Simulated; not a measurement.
# Ir4Lu4Si4, a composed functional: a self-consistent calculation at fixed positions

Program: an electronic-structure code (development build), plane waves with its own PAW datasets. The cell is strained, with displaced atoms. It was generated, and needn't be a real material.

## Input

Lengths are in Å, energies in eV and positions fractional. Keys for the starting density, mixing and convergence are left out.

```yaml
crystal:
  lattice:
    - [6.626143, 0.075912, -0.035926]
    - [0.047205, 4.105698, -0.113431]
    - [-0.040179, -0.204006, 7.428472]
  atoms:
    - { symbol: Ir, position: [0.3266, 0.254977, 0.435978] }
    - { symbol: Ir, position: [0.205849, 0.72924, 0.93687] }
    - { symbol: Ir, position: [0.830754, 0.226564, 0.073377] }
    - { symbol: Ir, position: [0.654402, 0.744379, 0.540705] }
    - { symbol: Lu, position: [0.955685, 0.200751, 0.706473] }
    - { symbol: Lu, position: [0.546542, 0.653059, 0.188918] }
    - { symbol: Lu, position: [0.485229, 0.214376, 0.808216] }
    - { symbol: Lu, position: [0.02679, 0.817158, 0.328931] }
    - { symbol: Si, position: [0.225297, 0.250279, 0.112546] }
    - { symbol: Si, position: [0.288238, 0.754133, 0.661893] }
    - { symbol: Si, position: [0.723694, 0.253757, 0.399381] }
    - { symbol: Si, position: [0.792961, 0.692055, 0.874327] }
kpoints:
  mp_grid: { grid: [3, 5, 3], shift: [0.0, 0.0, 0.0] }
magnetization:
  spin_polarized: false
scf:
  occupations: { method: fermi_dirac }
  lower_state_search: "off"
hamiltonian:
  pseudopotentials: { kind: paw }
  xc: { exchange: r2scan, correlation: pbe }
basis:
  ecutwfc: 500
```

## Result

- Free energy: -109318.8958 eV per cell, -9109.9080 eV per atom (its zero depends on the PAW datasets)
- Energy extrapolated to zero smearing: -109318.8076 eV per cell
- Valence electrons: 184
- k-points at the start of the run: 23
- Spin: not polarised

Electrons near each atom are the smooth valence density's integral over a sphere (radii in Å: Ir 1.40, Lu 1.40, Si 1.40). The spheres may overlap, only waves up to 11 Å⁻¹ are summed, and the values aren't ionic charges.

| Atom | Electrons |
|---|---|
| Ir 1 | 16.07 |
| Ir 2 | 16.41 |
| Ir 3 | 16.21 |
| Ir 4 | 16.31 |
| Lu 5 | 23.13 |
| Lu 6 | 23.20 |
| Lu 7 | 23.16 |
| Lu 8 | 23.04 |
| Si 9 | 3.83 |
| Si 10 | 4.16 |
| Si 11 | 4.10 |
| Si 12 | 3.72 |

Long-wave Fourier components of the smooth valence density, as its integral over the cell times exp(-iG·r), in electrons:

| h k l | d, Å | Re | Im |
|---|---|---|---|
| 0 0 1 | 7.420 | -0.98 | 0.03 |
| 1 0 0 | 6.625 | -4.18 | 4.60 |
| 1 0 -1 | 4.966 | -8.19 | 0.29 |
| 1 0 1 | 4.918 | -4.53 | -1.04 |
| 0 1 0 | 4.100 | 5.88 | -4.05 |
| 0 0 2 | 3.710 | -20.9 | 7.58 |
| 0 1 -1 | 3.675 | -50.0 | -15.2 |
| 1 1 0 | 3.522 | 22.9 | -1.43 |
| 0 1 1 | 3.508 | 34.9 | 6.96 |
| 1 -1 0 | 3.452 | 16.7 | -0.50 |
| 2 0 0 | 3.312 | 34.9 | -0.17 |
| 1 0 -2 | 3.251 | -33.2 | -8.14 |
| 1 1 -1 | 3.248 | 27.8 | 6.93 |
| 1 0 2 | 3.223 | 28.7 | -1.28 |

This state isn't known to be the ground state.
